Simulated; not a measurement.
# NiO2H2, r2SCANh: a self-consistent calculation at fixed positions

Program: an electronic-structure code (development build), plane waves with its own PAW datasets. The cell is strained, with displaced atoms. It was generated, and needn't be a real material.

## Input

Lengths are in Å, energies in eV and positions fractional. Keys for the starting density, mixing and convergence are left out.

```yaml
crystal:
  lattice:
    - [3.094662, 0.006608, 0.00171]
    - [-1.541609, 2.634116, -0.017071]
    - [0.002518, -0.027583, 4.677329]
  atoms:
    - { symbol: Ni, position: [0.008467, 0.005342, 0.010536], spin: 2.0 }
    - { symbol: O, position: [0.319468, 0.651925, 0.221829] }
    - { symbol: O, position: [0.649799, 0.319397, 0.792123] }
    - { symbol: H, position: [0.313734, 0.651441, 0.444256] }
    - { symbol: H, position: [0.665906, 0.308598, 0.563473] }
kpoints:
  mp_grid: { grid: [4, 4, 2], shift: [0, 0, 0] }
magnetization:
  spin_polarized: true
scf:
  occupations: { method: fermi_dirac }
hamiltonian:
  pseudopotentials: { kind: paw }
  xc: r2scanh
basis:
  ecutwfc: 500
```

## Result

The hybrid ran on the mesh above. Its free energy and density were then corrected to a 7×7×4 mesh, by adding the change that an r2SCAN run showed between the two meshes.

- Free energy: -7013.2677 eV per cell, -1402.6535 eV per atom (its zero depends on the PAW datasets)
- Valence electrons: 32
- k-points at the start of the run: 20
- Spin: collinear
- Total spin moment of the cell: about 2.0 μB

Electrons near each atom are the smooth valence density's integral over a sphere (radii in Å: Ni 1.38, O 0.95, H 0.66). The spheres may overlap, only waves up to 11 Å⁻¹ are summed, and the values aren't ionic charges. The spin moments are the program's own, from other spheres that don't overlap.

| Atom | Electrons | Spin moment, μB |
|---|---|---|
| Ni 1 | 17.81 | 1.69 |
| O 2 | 5.87 | 0.07 |
| O 3 | 5.84 | 0.07 |
| H 4 | 0.89 | 0.00 |
| H 5 | 0.83 | 0.00 |

Long-wave Fourier components of the smooth valence density, as the integral over the cell of the density times exp(-iG·r), in electrons:

| h k l | d, Å | Re | Im |
|---|---|---|---|
| 0 0 1 | 4.677 | 16.7 | -1.10 |
| 1 0 0 | 2.674 | 8.13 | -1.11 |
| 1 -1 0 | 2.664 | 8.15 | -0.24 |
| 0 1 0 | 2.637 | 8.12 | -0.84 |
| 0 0 2 | 2.338 | 5.43 | -0.99 |
| 1 0 -1 | 2.327 | 17.6 | 0.95 |
| 1 -1 1 | 2.322 | 17.7 | -1.26 |
| 1 0 1 | 2.316 | 4.77 | -1.76 |
| 0 1 -1 | 2.309 | 4.91 | -0.54 |
| 1 -1 -1 | 2.308 | 4.89 | 0.19 |
| 0 1 1 | 2.285 | 17.4 | -0.85 |
| 1 0 -2 | 1.765 | 12.9 | 1.45 |
| 1 -1 2 | 1.764 | 12.8 | -1.71 |
| 0 1 -2 | 1.760 | 9.98 | 1.03 |

This state isn't known to be the ground state. The atoms' spin moments are those before the correction to the finer mesh.
